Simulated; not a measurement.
# Mg2In2, a composed functional: a self-consistent calculation at fixed positions

Program: an electronic-structure code (development build), plane waves with its own PAW datasets. The cell is strained, with displaced atoms. It was generated, and needn't be a real material.

## Input

Lengths are in Å, energies in eV and positions fractional. Keys for the starting density, mixing and convergence are left out.

```yaml
crystal:
  lattice:
    - [4.630447, -0.015506, -0.00508]
    - [-0.015506, 4.671482, 0.074597]
    - [-0.004871, 0.071535, 4.420423]
  atoms:
    - { symbol: Mg, position: [0.965567, 0.499484, 0.487734] }
    - { symbol: Mg, position: [0.504495, 0.028799, 0.495782] }
    - { symbol: In, position: [0.995461, 0.006562, 0.029753] }
    - { symbol: In, position: [0.441933, 0.517934, 0.023268] }
kpoints:
  mp_grid: { grid: [2, 2, 2], shift: [0, 0, 0] }
magnetization:
  spin_polarized: false
scf:
  occupations: { method: fermi_dirac, width: 0.0134 }
hamiltonian:
  pseudopotentials: { kind: paw }
  xc: { exchange: pbe, correlation: pbe, exx: { coeff: 0.446 } }
basis:
  ecutwfc: 420
```

## Result

The hybrid ran on the mesh above. Its free energy and density were then corrected to a 4×4×4 mesh, by adding the change that a PBE run showed between the two meshes.

- Free energy: -15056.6372 eV per cell, -3764.1593 eV per atom (its zero depends on the PAW datasets)
- Valence electrons: 46
- k-points at the start of the run: 8
- Spin: not polarised

Electrons near each atom are the smooth valence density's integral over a sphere (radii in Å: Mg 1.40, In 1.40). The spheres may overlap, only waves up to 11 Å⁻¹ are summed, and the values aren't ionic charges.

| Atom | Electrons |
|---|---|
| Mg 1 | 8.79 |
| Mg 2 | 8.78 |
| In 3 | 11.43 |
| In 4 | 11.44 |

Long-wave Fourier components of the smooth valence density, as the integral over the cell of the density times exp(-iG·r), in electrons:

| h k l | d, Å | Re | Im |
|---|---|---|---|
| 0 1 0 | 4.670 | -0.08 | -0.82 |
| 1 0 0 | 4.630 | 0.47 | -1.26 |
| 0 0 1 | 4.419 | 3.06 | -4.13 |
| 1 -1 0 | 3.299 | 1.09 | 1.71 |
| 1 1 0 | 3.277 | 1.84 | 1.89 |
| 0 1 1 | 3.262 | 0.12 | 1.97 |
| 1 0 -1 | 3.200 | 0.88 | -3.61 |
| 1 0 1 | 3.193 | 0.42 | -5.09 |
| 0 1 -1 | 3.159 | 0.06 | 1.85 |
| 1 -1 -1 | 2.675 | 25.2 | 7.34 |
| 1 1 1 | 2.659 | 26.1 | 0.11 |
| 1 -1 1 | 2.613 | 25.5 | 4.44 |
| 1 1 -1 | 2.606 | 25.4 | 3.05 |
| 0 2 0 | 2.335 | 23.5 | -3.95 |

This state isn't known to be the ground state.
